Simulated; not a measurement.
# Co5Li, PBE: a self-consistent calculation at fixed positions

Program: an electronic-structure code (development build), plane waves with its own PAW datasets. The cell is a known structure type with other elements put in, then strained and with its atoms displaced. It was generated, and needn't be a real material.

## Input

Lengths are in Å, energies in eV and positions fractional. Keys for the starting density, mixing and convergence are left out.

```yaml
crystal:
  lattice:
    - [2.365385, 4.150665, -0.004212]
    - [-2.300707, 4.113323, 0.027837]
    - [-0.024904, 0.010599, 3.622619]
  atoms:
    - { symbol: Co, position: [0.311779, 0.332916, 0.932264] }
    - { symbol: Co, position: [0.673909, 0.667969, 0.959601] }
    - { symbol: Li, position: [0.950848, 0.06026, 0.005766] }
    - { symbol: Co, position: [0.490639, 0.481967, 0.451945] }
    - { symbol: Co, position: [0.44734, 0.00848, 0.507383] }
    - { symbol: Co, position: [0.003723, 0.504141, 0.520913] }
kpoints:
  mp_grid: { grid: [5, 5, 5], shift: [0.0, 0.5, 0.0] }
magnetization:
  spin_polarized: false
scf:
  occupations: { method: fermi_dirac }
  lower_state_search: "off"
hamiltonian:
  pseudopotentials: { kind: paw }
  xc: pbe
basis:
  ecutwfc: 420
```

## Result

- Free energy: -25831.3026 eV per cell, -4305.2171 eV per atom (its zero depends on the PAW datasets)
- Energy extrapolated to zero smearing: -25831.0876 eV per cell
- Valence electrons: 88
- k-points at the start of the run: 63
- Spin: not polarised

Electrons near each atom are the smooth valence density's integral over a sphere (radii in Å: Co 1.39, Li 1.40). The spheres may overlap, only waves up to 11 Å⁻¹ are summed, and the values aren't ionic charges.

| Atom | Electrons |
|---|---|
| Co 1 | 17.79 |
| Co 2 | 17.26 |
| Li 3 | 2.92 |
| Co 4 | 17.12 |
| Co 5 | 17.55 |
| Co 6 | 17.77 |

Long-wave Fourier components of the smooth valence density, as its integral over the cell times exp(-iG·r), in electrons:

| h k l | d, Å | Re | Im |
|---|---|---|---|
| 1 1 0 | 4.131 | -28.3 | -1.62 |
| 1 0 0 | 4.090 | -23.4 | -5.68 |
| 0 1 0 | 4.035 | -26.2 | -2.80 |
| 0 0 1 | 3.622 | -12.5 | 7.42 |
| 1 1 1 | 2.732 | 0.14 | -10.9 |
| 1 0 -1 | 2.724 | 1.14 | 4.33 |
| 1 1 -1 | 2.716 | 1.52 | 9.82 |
| 0 1 1 | 2.716 | 3.00 | 0.09 |
| 1 0 1 | 2.700 | 4.98 | 6.79 |
| 0 1 -1 | 2.676 | 0.52 | 3.07 |
| 2 1 0 | 2.389 | 10.5 | 6.80 |
| 1 2 0 | 2.356 | 12.9 | -6.09 |
| 1 -1 0 | 2.333 | 12.7 | -2.55 |
| 2 2 0 | 2.066 | 22.5 | 6.77 |

This state isn't known to be the ground state.
